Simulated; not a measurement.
# Al4Zn2Se8, PBE: a self-consistent calculation at fixed positions

Program: an electronic-structure code (development build), plane waves with its own PAW datasets. The cell is a known structure type with other elements put in, at an estimated volume. It was generated, and needn't be a real material.

## Input

Lengths are in Å, energies in eV and positions fractional. Keys for the starting density, mixing and convergence are left out.

```yaml
crystal:
  lattice:
    - [0.0, 5.182714, 5.182714]
    - [5.182714, 0.0, 5.182714]
    - [5.182714, 5.182714, 0.0]
  atoms:
    - { symbol: Al, position: [0.0, 0.0, 0.0] }
    - { symbol: Al, position: [0.5, 0.0, 0.0] }
    - { symbol: Al, position: [0.0, 0.0, 0.5] }
    - { symbol: Al, position: [0.0, 0.5, 0.0] }
    - { symbol: Zn, position: [0.375, 0.375, 0.375] }
    - { symbol: Zn, position: [0.625, 0.625, 0.625] }
    - { symbol: Se, position: [0.235, 0.235, 0.235] }
    - { symbol: Se, position: [0.205, 0.765, 0.765] }
    - { symbol: Se, position: [0.235, 0.235, 0.795] }
    - { symbol: Se, position: [0.765, 0.205, 0.765] }
    - { symbol: Se, position: [0.795, 0.235, 0.235] }
    - { symbol: Se, position: [0.765, 0.765, 0.765] }
    - { symbol: Se, position: [0.235, 0.795, 0.235] }
    - { symbol: Se, position: [0.765, 0.765, 0.205] }
kpoints:
  mp_grid: { grid: [3, 3, 3], shift: [0.0, 0.0, 0.0] }
magnetization:
  spin_polarized: false
scf:
  occupations: { method: fermi_dirac }
  lower_state_search: "off"
hamiltonian:
  pseudopotentials: { kind: paw }
  xc: pbe
basis:
  ecutwfc: 420
```

## Result

- Free energy: -52550.2201 eV per cell, -3753.5872 eV per atom (its zero depends on the PAW datasets)
- Energy extrapolated to zero smearing: -52550.2200 eV per cell
- Valence electrons: 164
- k-points at the start of the run: 4
- Spin: not polarised

Electrons near each atom are the smooth valence density's integral over a sphere (radii in Å: Al 1.40, Zn 1.40, Se 1.40). The spheres may overlap, only waves up to 11 Å⁻¹ are summed, and the values aren't ionic charges.

| Atom | Electrons |
|---|---|
| Al 1 | 2.52 |
| Al 2 | 2.52 |
| Al 3 | 2.52 |
| Al 4 | 2.52 |
| Zn 5 | 11.25 |
| Zn 6 | 11.25 |
| Se 7 | 15.34 |
| Se 8 | 15.34 |
| Se 9 | 15.34 |
| Se 10 | 15.34 |
| Se 11 | 15.34 |
| Se 12 | 15.34 |
| Se 13 | 15.34 |
| Se 14 | 15.34 |

Long-wave Fourier components of the smooth valence density, as its integral over the cell times exp(-iG·r), in electrons:

| h k l | d, Å | Re | Im |
|---|---|---|---|
| 0 0 1 | 5.984 | 4.84 | 0.00 |
| 0 1 0 | 5.984 | 4.84 | 0.00 |
| 1 0 0 | 5.984 | 4.84 | 0.00 |
| 1 1 1 | 5.984 | -4.84 | 0.00 |
| 0 1 -1 | 3.665 | 21.9 | 0.00 |
| 1 0 -1 | 3.665 | 21.9 | 0.00 |
| 1 1 2 | 3.665 | -21.9 | 0.00 |
| 1 2 1 | 3.665 | -21.9 | 0.00 |
| 1 -1 0 | 3.665 | 21.9 | 0.00 |
| 2 1 1 | 3.665 | -21.9 | 0.00 |
| 0 1 2 | 3.125 | 8.87 | 0.00 |
| 0 2 1 | 3.125 | 8.87 | 0.00 |
| 1 0 2 | 3.125 | 8.87 | 0.00 |
| 1 1 -1 | 3.125 | -8.87 | 0.00 |

This state isn't known to be the ground state.
